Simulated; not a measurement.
# Y2Cd6, ωPBEh: a self-consistent calculation at fixed positions

Program: an electronic-structure code (development build), plane waves with its own PAW datasets. The cell is a crystal's, with a point defect. It was generated, and needn't be a real material.

## Input

Lengths are in Å, energies in eV and positions fractional. Keys for the starting density, mixing and convergence are left out.

```yaml
crystal:
  lattice:
    - [3.529794, 5.433344, 0.019106]
    - [3.54142, -5.440882, -0.018964]
    - [-9.7e-05, -0.01695, -4.855841]
  atoms:
    - { symbol: "Y", position: [0.83744, 0.143081, 0.764667] }
    - { symbol: Cd, position: [0.165278, 0.811454, 0.239395] }
    - { symbol: Cd, position: [0.390053, 0.644274, 0.726274] }
    - { symbol: "Y", position: [0.670564, 0.341084, 0.243655] }
    - { symbol: Cd, position: [0.322358, 0.127684, 0.755402] }
    - { symbol: Cd, position: [0.707047, 0.859573, 0.196252] }
    - { symbol: Cd, position: [0.101904, 0.332839, 0.2413] }
    - { symbol: Cd, position: [0.901862, 0.681701, 0.717786] }
kpoints:
  mp_grid: { grid: [2, 2, 3], shift: [0, 0, 0] }
magnetization:
  spin_polarized: false
scf:
  occupations: { method: fermi_dirac, width: 0.0119 }
hamiltonian:
  pseudopotentials: { kind: paw }
  xc: wpbeh
basis:
  ecutwfc: 420
```

## Result

The hybrid ran on the mesh above. Its free energy and density were then corrected to a 3×3×4 mesh, by adding the change that a PBE run showed between the two meshes.

- Free energy: -57232.2694 eV per cell, -7154.0337 eV per atom (its zero depends on the PAW datasets)
- Valence electrons: 142
- k-points at the start of the run: 8
- Spin: not polarised

Electrons near each atom are the smooth valence density's integral over a sphere (radii in Å: Y 1.40, Cd 1.40). The spheres may overlap, only waves up to 11 Å⁻¹ are summed, and the values aren't ionic charges.

| Atom | Electrons |
|---|---|
| Y 1 | 8.99 |
| Cd 2 | 18.72 |
| Cd 3 | 18.66 |
| Y 4 | 8.89 |
| Cd 5 | 18.78 |
| Cd 6 | 18.87 |
| Cd 7 | 18.88 |
| Cd 8 | 18.82 |

Long-wave Fourier components of the smooth valence density, as the integral over the cell of the density times exp(-iG·r), in electrons:

| h k l | d, Å | Re | Im |
|---|---|---|---|
| 0 1 0 | 5.934 | 3.88 | 18.0 |
| 1 0 0 | 5.922 | 12.0 | -10.7 |
| 1 -1 0 | 5.437 | 3.36 | 2.14 |
| 0 0 1 | 4.856 | 3.38 | 0.54 |
| 0 1 1 | 3.765 | 3.64 | -6.31 |
| 1 0 -1 | 3.762 | -7.47 | 19.4 |
| 0 1 -1 | 3.751 | 9.39 | 3.23 |
| 1 0 1 | 3.748 | 5.55 | -12.4 |
| 1 -1 -1 | 3.634 | -15.3 | -2.80 |
| 1 -1 1 | 3.609 | 18.7 | 12.2 |
| 1 1 0 | 3.536 | -12.8 | 2.20 |
| 1 -2 0 | 3.228 | -1.69 | -9.33 |
| 2 -1 0 | 3.223 | -12.1 | -1.18 |
| 0 2 0 | 2.967 | -34.5 | -2.79 |

This state isn't known to be the ground state.
